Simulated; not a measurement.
# N5P3, Hartree-Fock: a self-consistent calculation at fixed positions

Program: an electronic-structure code (development build), plane waves with its own PAW datasets. The cell is a crystal's, with a point defect. It was generated, and needn't be a real material.

## Input

Lengths are in Å, energies in eV and positions fractional. Keys for the starting density, mixing and convergence are left out.

```yaml
crystal:
  lattice:
    - [0.07725, 2.629242, 0.046908]
    - [0.018828, 0.07899, 4.479574]
    - [6.323177, 1.465392, -2.188795]
  atoms:
    - { symbol: "N", position: [0.094681, 0.968481, 0.793738] }
    - { symbol: P, position: [0.894601, 0.178772, 0.210413] }
    - { symbol: "N", position: [0.495859, 0.518179, 0.000105] }
    - { symbol: "N", position: [0.683197, 0.768628, 0.634181] }
    - { symbol: P, position: [0.328009, 0.137193, 0.35823] }
    - { symbol: P, position: [0.994772, 0.315468, 0.998446] }
    - { symbol: "N", position: [0.756461, 0.942888, 0.455321] }
    - { symbol: "N", position: [0.239823, 0.499744, 0.557609] }
kpoints:
  mp_grid: { grid: [5, 3, 2], shift: [0, 0, 0] }
magnetization:
  spin_polarized: false
scf:
  occupations: { method: fermi_dirac }
hamiltonian:
  pseudopotentials: { kind: paw }
  xc: hf
basis:
  ecutwfc: 420
```

## Result

The hybrid ran on the mesh above. Its free energy and density were then corrected to a 7×4×3 mesh, by adding the change that a PBE run showed between the two meshes.

- Free energy: -4085.2363 eV per cell, -510.6545 eV per atom (its zero depends on the PAW datasets)
- Valence electrons: 40
- k-points at the start of the run: 16
- Spin: not polarised

Electrons near each atom are the smooth valence density's integral over a sphere (radii in Å: N 1.02, P 1.39). The spheres may overlap, only waves up to 11 Å⁻¹ are summed, and the values aren't ionic charges.

| Atom | Electrons |
|---|---|
| N 1 | 5.01 |
| P 2 | 7.25 |
| N 3 | 5.46 |
| N 4 | 4.70 |
| P 5 | 7.75 |
| P 6 | 7.87 |
| N 7 | 5.19 |
| N 8 | 4.93 |

Long-wave Fourier components of the smooth valence density, as its integral over the cell times exp(-iG·r), in electrons:

| h k l | d, Å | Re | Im |
|---|---|---|---|
| 0 0 1 | 6.285 | -3.34 | 1.25 |
| 0 1 0 | 4.227 | 2.00 | -0.88 |
| 0 1 -1 | 4.208 | 2.28 | -3.85 |
| 0 0 2 | 3.143 | 5.06 | -0.78 |
| 0 1 1 | 3.070 | -9.34 | -4.02 |
| 0 1 -2 | 3.049 | -10.1 | -5.06 |
| 1 0 1 | 2.600 | 1.61 | -0.30 |
| 1 0 0 | 2.539 | 0.38 | 0.60 |
| 1 1 0 | 2.300 | 1.94 | 1.88 |
| 1 0 2 | 2.286 | -3.39 | 2.03 |
| 0 2 -1 | 2.239 | 2.01 | -2.96 |
| 1 -1 1 | 2.230 | 1.56 | -1.36 |
| 1 1 1 | 2.200 | 6.59 | -4.64 |
| 0 1 2 | 2.199 | -3.75 | 4.73 |

This state isn't known to be the ground state.
